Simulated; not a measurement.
# Cs, a composed functional: a self-consistent calculation at fixed positions

Program: an electronic-structure code (development build), plane waves with its own PAW datasets. The cell is a known structure type with other elements put in, at an estimated volume. It was generated, and needn't be a real material.

## Input

Lengths are in Å, energies in eV and positions fractional. Keys for the starting density, mixing and convergence are left out.

```yaml
crystal:
  lattice:
    - [-2.357871, 2.357871, 1.941354]
    - [2.357871, -2.357871, 1.941354]
    - [2.357871, 2.357871, -1.941354]
  atoms:
    - { symbol: Cs, position: [0.0, 0.0, 0.0] }
kpoints:
  mp_grid: { grid: [4, 4, 3], shift: [0, 0, 0] }
magnetization:
  spin_polarized: false
scf:
  occupations: { method: fermi_dirac }
hamiltonian:
  pseudopotentials: { kind: paw }
  xc: { preset: r2scan0, exx: 0.251 }
basis:
  ecutwfc: 500
```

## Result

The hybrid ran on the mesh above. Its free energy and density were then corrected to a 6×6×5 mesh, by adding the change that an r2SCAN run showed between the two meshes.

- Free energy: -5685.1563 eV per cell, -5685.1563 eV per atom (its zero depends on the PAW datasets)
- Valence electrons: 9
- k-points at the start of the run: 17
- Spin: not polarised

Electrons near each atom are the smooth valence density's integral over a sphere (radii in Å: Cs 1.40). The spheres may overlap, only waves up to 11 Å⁻¹ are summed, and the values aren't ionic charges.

| Atom | Electrons |
|---|---|
| Cs 1 | 6.72 |

Long-wave Fourier components of the smooth valence density, as its integral over the cell times exp(-iG·r), in electrons:

| h k l | d, Å | Re | Im |
|---|---|---|---|
| 0 0 1 | 3.334 | 3.43 | 0.00 |
| 1 -1 0 | 3.334 | 3.43 | 0.00 |
| 0 1 0 | 2.997 | 2.95 | 0.00 |
| 0 1 -1 | 2.997 | 2.97 | 0.00 |
| 1 0 0 | 2.997 | 2.95 | 0.00 |
| 1 0 -1 | 2.997 | 2.97 | 0.00 |
| 1 -1 1 | 2.358 | 1.56 | 0.00 |
| 1 -1 -1 | 2.358 | 1.56 | 0.00 |
| 1 1 -1 | 1.941 | 0.42 | 0.00 |
| 0 1 1 | 1.853 | 0.28 | 0.00 |
| 0 1 -2 | 1.853 | 0.26 | 0.00 |
| 1 0 1 | 1.853 | 0.28 | 0.00 |
| 1 0 -2 | 1.853 | 0.26 | 0.00 |
| 1 -2 0 | 1.853 | 0.26 | 0.00 |

This state isn't known to be the ground state.
